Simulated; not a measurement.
# Sr2SbMnO6F, r2SCAN: a self-consistent calculation at fixed positions

Program: an electronic-structure code (development build), plane waves with its own PAW datasets. The cell is a crystal's, with a point defect. It was generated, and needn't be a real material.

## Input

Lengths are in Å, energies in eV and positions fractional. Keys for the starting density, mixing and convergence are left out.

```yaml
crystal:
  lattice:
    - [-0.023703, 5.440935, 0.054891]
    - [5.674405, -0.023703, 0.009424]
    - [2.818496, 2.66869, -4.040315]
  atoms:
    - { symbol: Sr, position: [0.25271, 0.773633, 0.471095] }
    - { symbol: Sr, position: [0.760242, 0.284927, 0.459042] }
    - { symbol: Sb, position: [0.022583, 0.011923, 0.990634] }
    - { symbol: Mn, position: [0.505184, 0.472867, 0.014426] }
    - { symbol: O, position: [0.742621, 0.78599, 0.474052] }
    - { symbol: O, position: [0.24049, 0.24597, 0.520737] }
    - { symbol: O, position: [0.279352, 0.247132, 0.951245] }
    - { symbol: O, position: [0.27355, 0.782024, 0.956935] }
    - { symbol: O, position: [0.794047, 0.779595, 0.962076] }
    - { symbol: O, position: [0.769508, 0.270368, 0.95133] }
    - { symbol: F, position: [0.08041, 0.717126, 0.995779] }
kpoints:
  mp_grid: { grid: [4, 4, 5], shift: [0.5, 0.5, 0.0] }
magnetization:
  spin_polarized: false
scf:
  occupations: { method: fermi_dirac }
  lower_state_search: "off"
hamiltonian:
  pseudopotentials: { kind: paw }
  xc: r2scan
basis:
  ecutwfc: 500
```

## Result

- Free energy: -21717.3509 eV per cell, -1974.3046 eV per atom (its zero depends on the PAW datasets)
- Energy extrapolated to zero smearing: -21717.2325 eV per cell
- Valence electrons: 93
- k-points at the start of the run: 40
- Spin: not polarised

Electrons near each atom are the smooth valence density's integral over a sphere (radii in Å: Sr 1.40, Sb 1.40, Mn 1.40, O 0.95, F 0.96). The spheres may overlap, only waves up to 11 Å⁻¹ are summed, and the values aren't ionic charges.

| Atom | Electrons |
|---|---|
| Sr 1 | 8.05 |
| Sr 2 | 8.09 |
| Sb 3 | 15.52 |
| Mn 4 | 14.92 |
| O 5 | 5.73 |
| O 6 | 5.81 |
| O 7 | 5.90 |
| O 8 | 7.64 |
| O 9 | 5.90 |
| O 10 | 5.80 |
| F 11 | 8.51 |

Long-wave Fourier components of the smooth valence density, as its integral over the cell times exp(-iG·r), in electrons:

| h k l | d, Å | Re | Im |
|---|---|---|---|
| 0 1 0 | 4.663 | 0.11 | 2.57 |
| 0 1 1 | 4.648 | -0.30 | 4.94 |
| 1 0 0 | 4.566 | 4.67 | -3.87 |
| 1 0 1 | 4.482 | 6.32 | -1.72 |
| 0 0 1 | 4.072 | 25.9 | 2.58 |
| 1 -1 0 | 3.944 | 16.7 | -9.43 |
| 1 1 1 | 3.910 | 21.8 | 4.47 |
| 1 -1 -1 | 2.850 | 14.5 | -9.09 |
| 1 1 0 | 2.844 | 19.2 | 3.00 |
| 0 2 1 | 2.837 | 13.5 | -3.80 |
| 1 -1 1 | 2.816 | 14.9 | -6.89 |
| 1 1 2 | 2.797 | 19.0 | 5.87 |
| 2 0 1 | 2.720 | 20.0 | -3.61 |
| 0 1 -1 | 2.452 | -3.29 | 0.99 |

This state isn't known to be the ground state.
